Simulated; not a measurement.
# YCrI2, PBE: a self-consistent calculation at fixed positions

Program: an electronic-structure code (development build), plane waves with its own PAW datasets. The cell is a known structure type with other elements put in, then strained and with its atoms displaced. It was generated, and needn't be a real material.

## Input

Lengths are in Å, energies in eV and positions fractional. Keys for the starting density, mixing and convergence are left out.

```yaml
crystal:
  lattice:
    - [2.129068, 3.693233, -0.001957]
    - [-2.184828, 3.725425, -0.023731]
    - [0.057941, -2.499691, 7.785196]
  atoms:
    - { symbol: "Y", position: [0.564063, 0.458758, 0.508141] }
    - { symbol: Cr, position: [0.971372, 0.013079, 0.98994] }
    - { symbol: I, position: [0.285717, 0.241939, 0.805042] }
    - { symbol: I, position: [0.706525, 0.755622, 0.217261] }
kpoints:
  mp_grid: { grid: [5, 5, 3], shift: [0.0, 0.0, 0.5] }
magnetization:
  spin_polarized: false
scf:
  occupations: { method: fermi_dirac, width: 0.0607 }
  lower_state_search: "off"
hamiltonian:
  pseudopotentials: { kind: paw }
  xc: pbe
basis:
  ecutwfc: 420
```

## Result

- Free energy: -22249.8353 eV per cell, -5562.4588 eV per atom (its zero depends on the PAW datasets)
- Energy extrapolated to zero smearing: -22249.7591 eV per cell
- Valence electrons: 59
- k-points at the start of the run: 38
- Spin: not polarised

Electrons near each atom are the smooth valence density's integral over a sphere (radii in Å: Y 1.40, Cr 1.40, I 1.40). The spheres may overlap, only waves up to 11 Å⁻¹ are summed, and the values aren't ionic charges.

| Atom | Electrons |
|---|---|
| Y 1 | 8.74 |
| Cr 2 | 12.96 |
| I 3 | 15.09 |
| I 4 | 15.07 |

Long-wave Fourier components of the smooth valence density, as its integral over the cell times exp(-iG·r), in electrons:

| h k l | d, Å | Re | Im |
|---|---|---|---|
| 0 0 1 | 7.776 | 11.9 | 0.73 |
| 0 0 2 | 3.888 | -3.02 | 3.62 |
| 0 1 0 | 3.699 | 5.46 | -2.48 |
| 1 1 -1 | 3.667 | 2.67 | 0.76 |
| 1 0 0 | 3.662 | -1.16 | 4.24 |
| 0 1 -1 | 3.586 | -5.69 | -1.34 |
| 1 1 0 | 3.528 | -6.08 | -0.58 |
| 1 0 -1 | 3.526 | -6.80 | -3.10 |
| 1 1 -2 | 3.139 | 34.4 | 2.84 |
| 0 1 1 | 3.139 | 35.2 | -0.32 |
| 1 0 1 | 3.135 | 32.2 | -0.83 |
| 0 1 -2 | 2.942 | -6.69 | -5.43 |
| 1 0 -2 | 2.894 | -1.28 | 1.00 |
| 1 1 1 | 2.894 | -4.86 | 2.82 |

This state isn't known to be the ground state.
